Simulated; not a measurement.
# O6RuRbBaHo, a composed functional: a self-consistent calculation at fixed positions

Program: an electronic-structure code (development build), plane waves with its own PAW datasets. The cell is a crystal's, with a point defect. It was generated, and needn't be a real material.

## Input

Lengths are in Å, energies in eV and positions fractional. Keys for the starting density, mixing and convergence are left out.

```yaml
crystal:
  lattice:
    - [0.017494, 4.105833, 4.095982]
    - [4.117005, -0.00428, 4.117755]
    - [4.123783, 4.134384, -0.011058]
  atoms:
    - { symbol: O, position: [0.749232, 0.247931, 0.243804] }
    - { symbol: O, position: [0.214621, 0.777491, 0.232334] }
    - { symbol: O, position: [0.250527, 0.766273, 0.755429] }
    - { symbol: O, position: [0.751507, 0.221498, 0.769052] }
    - { symbol: O, position: [0.218858, 0.242955, 0.763615] }
    - { symbol: O, position: [0.765337, 0.767585, 0.227434] }
    - { symbol: Ru, position: [0.993016, 0.002904, 0.005874] }
    - { symbol: Rb, position: [0.251436, 0.264973, 0.253748] }
    - { symbol: Ba, position: [0.757535, 0.747725, 0.757304] }
    - { symbol: Ho, position: [0.510078, 0.483278, 0.517258] }
kpoints:
  mp_grid: { grid: [4, 4, 4], shift: [0.0, 0.0, 0.0] }
magnetization:
  spin_polarized: false
scf:
  occupations: { method: tetrahedron }
hamiltonian:
  pseudopotentials: { kind: paw }
  xc: { exchange: r2scan, correlation: pbesol }
basis:
  ecutwfc: 500
```

## Result

- Free energy: -29922.9485 eV per cell, -2992.2948 eV per atom (its zero depends on the PAW datasets)
- Valence electrons: 92
- k-points at the start of the run: 36
- Spin: not polarised

Electrons near each atom are the smooth valence density's integral over a sphere (radii in Å: O 0.95, Ru 1.40, Rb 1.40, Ba 1.40, Ho 1.40). The spheres may overlap, only waves up to 11 Å⁻¹ are summed, and the values aren't ionic charges.

| Atom | Electrons |
|---|---|
| O 1 | 5.74 |
| O 2 | 5.72 |
| O 3 | 5.71 |
| O 4 | 5.77 |
| O 5 | 5.73 |
| O 6 | 5.73 |
| Ru 7 | 15.98 |
| Rb 8 | 7.56 |
| Ba 9 | 7.37 |
| Ho 10 | 19.29 |

Long-wave Fourier components of the smooth valence density, as its integral over the cell times exp(-iG·r), in electrons:

| h k l | d, Å | Re | Im |
|---|---|---|---|
| 0 0 1 | 4.770 | -1.37 | 1.21 |
| 0 1 0 | 4.759 | -1.69 | -2.28 |
| 1 1 1 | 4.753 | -1.29 | 1.29 |
| 1 0 0 | 4.726 | -1.45 | 1.59 |
| 1 0 1 | 4.122 | 27.1 | -2.17 |
| 1 1 0 | 4.112 | 27.2 | 2.25 |
| 0 1 1 | 4.112 | 27.0 | 0.53 |
| 0 1 -1 | 2.923 | 20.9 | 2.95 |
| 1 1 2 | 2.920 | 20.6 | -3.65 |
| 1 2 1 | 2.911 | 20.6 | 0.77 |
| 1 0 -1 | 2.904 | 20.7 | 2.20 |
| 1 -1 0 | 2.902 | 20.6 | -2.05 |
| 2 1 1 | 2.900 | 21.0 | -5.38 |
| 1 0 2 | 2.494 | -5.01 | 3.65 |

This state isn't known to be the ground state.
